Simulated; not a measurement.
# Pb2Rb2F8, r2SCAN: a self-consistent calculation at fixed positions

Program: an electronic-structure code (development build), plane waves with its own PAW datasets. The cell is a known structure type with other elements put in, then strained and with its atoms displaced. It was generated, and needn't be a real material.

## Input

Lengths are in Å, energies in eV and positions fractional. Keys for the starting density, mixing and convergence are left out.

```yaml
crystal:
  lattice:
    - [-0.040628, 5.876189, 0.148833]
    - [6.019571, -0.040628, -0.060385]
    - [3.047952, 2.77364, -5.91607]
  atoms:
    - { symbol: Pb, position: [0.241396, 0.241798, 0.509601] }
    - { symbol: Pb, position: [0.767366, 0.73793, 0.514069] }
    - { symbol: Rb, position: [0.508448, 0.992935, 0.992015] }
    - { symbol: Rb, position: [0.002801, 0.487911, 0.005163] }
    - { symbol: F, position: [0.812936, 0.305168, 0.743009] }
    - { symbol: F, position: [0.310366, 0.439044, 0.742464] }
    - { symbol: F, position: [0.436922, 0.940108, 0.746307] }
    - { symbol: F, position: [0.954718, 0.808882, 0.748741] }
    - { symbol: F, position: [0.705411, 0.55576, 0.258759] }
    - { symbol: F, position: [0.204287, 0.690327, 0.247475] }
    - { symbol: F, position: [0.060206, 0.185183, 0.255611] }
    - { symbol: F, position: [0.572214, 0.055926, 0.247716] }
kpoints:
  mp_grid: { grid: [4, 4, 3], shift: [0.0, 0.0, 0.0] }
magnetization:
  spin_polarized: false
scf:
  occupations: { method: fermi_dirac, width: 0.0675 }
  lower_state_search: "off"
hamiltonian:
  pseudopotentials: { kind: paw }
  xc: r2scan
basis:
  ecutwfc: 500
```

## Result

- Free energy: -36874.0702 eV per cell, -3072.8392 eV per atom (its zero depends on the PAW datasets)
- Energy extrapolated to zero smearing: -36873.9884 eV per cell
- Valence electrons: 102
- k-points at the start of the run: 26
- Spin: not polarised

Electrons near each atom are the smooth valence density's integral over a sphere (radii in Å: Pb 1.40, Rb 1.40, F 0.96). The spheres may overlap, only waves up to 11 Å⁻¹ are summed, and the values aren't ionic charges.

| Atom | Electrons |
|---|---|
| Pb 1 | 11.61 |
| Pb 2 | 11.62 |
| Rb 3 | 7.84 |
| Rb 4 | 7.83 |
| F 5 | 6.69 |
| F 6 | 6.67 |
| F 7 | 6.68 |
| F 8 | 6.69 |
| F 9 | 6.66 |
| F 10 | 6.67 |
| F 11 | 6.68 |
| F 12 | 6.65 |

Long-wave Fourier components of the smooth valence density, as its integral over the cell times exp(-iG·r), in electrons:

| h k l | d, Å | Re | Im |
|---|---|---|---|
| 0 0 1 | 5.954 | -9.60 | 1.75 |
| 0 1 1 | 5.414 | 0.67 | 0.73 |
| 1 0 0 | 5.371 | 2.34 | -0.06 |
| 0 1 0 | 5.330 | 0.05 | -0.24 |
| 1 0 1 | 5.165 | -0.84 | -0.24 |
| 1 -1 0 | 4.230 | -1.46 | -0.32 |
| 1 1 1 | 4.175 | -0.83 | -0.17 |
| 1 -1 -1 | 3.531 | -28.2 | 1.31 |
| 1 1 0 | 3.454 | -25.7 | -1.05 |
| 1 1 2 | 3.384 | -25.5 | 1.35 |
| 1 -1 1 | 3.371 | -25.4 | 3.45 |
| 1 0 -1 | 3.366 | -2.21 | 0.18 |
| 0 1 2 | 3.343 | -0.32 | 0.47 |
| 0 1 -1 | 3.284 | 0.72 | -0.07 |

This state isn't known to be the ground state.
